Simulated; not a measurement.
# Cl6Al2, a composed functional: a self-consistent calculation at fixed positions

Program: an electronic-structure code (development build), plane waves with its own PAW datasets. The cell is strained, with displaced atoms. It was generated, and needn't be a real material.

## Input

Lengths are in Å, energies in eV and positions fractional. Keys for the starting density, mixing and convergence are left out.

```yaml
crystal:
  lattice:
    - [5.063625, 2.940605, 0.010832]
    - [-1.712408, 2.983098, -0.030247]
    - [0.0503, -0.056491, 8.249944]
  atoms:
    - { symbol: Cl, position: [0.016496, 0.92527, 0.970356] }
    - { symbol: Cl, position: [0.514825, 0.551848, 0.998148] }
    - { symbol: Cl, position: [0.124944, 0.466806, 0.336026] }
    - { symbol: Cl, position: [0.690383, 0.007058, 0.367416] }
    - { symbol: Cl, position: [0.29524, 0.988109, 0.664192] }
    - { symbol: Cl, position: [0.771589, 0.531233, 0.683844] }
    - { symbol: Al, position: [0.034873, 0.990816, 0.500363] }
    - { symbol: Al, position: [0.494023, 0.499583, 0.506892] }
kpoints:
  mp_grid: { grid: [2, 4, 1], shift: [0, 0, 0] }
magnetization:
  spin_polarized: false
scf:
  occupations: { method: fermi_dirac, width: 0.0621 }
hamiltonian:
  pseudopotentials: { kind: paw }
  xc: { exchange: pbe, correlation: pbe, exx: { coeff: 0.177 } }
basis:
  ecutwfc: 420
```

## Result

The hybrid ran on the mesh above. Its free energy and density were then corrected to a 3×5×3 mesh, by adding the change that a PBE run showed between the two meshes.

- Free energy: -7559.1179 eV per cell, -944.8897 eV per atom (its zero depends on the PAW datasets)
- Valence electrons: 48
- k-points at the start of the run: 6
- Spin: not polarised

Electrons near each atom are the smooth valence density's integral over a sphere (radii in Å: Cl 1.28, Al 1.40). The spheres may overlap, only waves up to 11 Å⁻¹ are summed, and the values aren't ionic charges.

| Atom | Electrons |
|---|---|
| Cl 1 | 6.07 |
| Cl 2 | 6.05 |
| Cl 3 | 6.31 |
| Cl 4 | 6.34 |
| Cl 5 | 6.35 |
| Cl 6 | 6.25 |
| Al 7 | 2.67 |
| Al 8 | 2.39 |

Long-wave Fourier components of the smooth valence density, as the integral over the cell of the density times exp(-iG·r), in electrons:

| h k l | d, Å | Re | Im |
|---|---|---|---|
| 0 0 1 | 8.249 | -4.72 | 2.53 |
| 1 0 0 | 5.855 | 1.04 | 1.09 |
| 1 0 1 | 4.783 | -0.12 | -2.07 |
| 1 0 -1 | 4.766 | -0.25 | 0.76 |
| 0 0 2 | 4.125 | 4.04 | 2.92 |
| 0 1 0 | 3.439 | -0.16 | 3.31 |
| 1 0 2 | 3.378 | -2.79 | 2.99 |
| 1 0 -2 | 3.366 | 0.11 | -3.28 |
| 0 1 -1 | 3.195 | 0.77 | 2.17 |
| 0 1 1 | 3.155 | -3.25 | 3.63 |
| 1 1 0 | 2.972 | 1.41 | -1.69 |
| 1 -1 0 | 2.959 | 2.78 | -1.75 |
| 2 0 0 | 2.928 | -1.21 | -4.44 |
| 1 1 -1 | 2.808 | -0.75 | -2.31 |

This state isn't known to be the ground state.
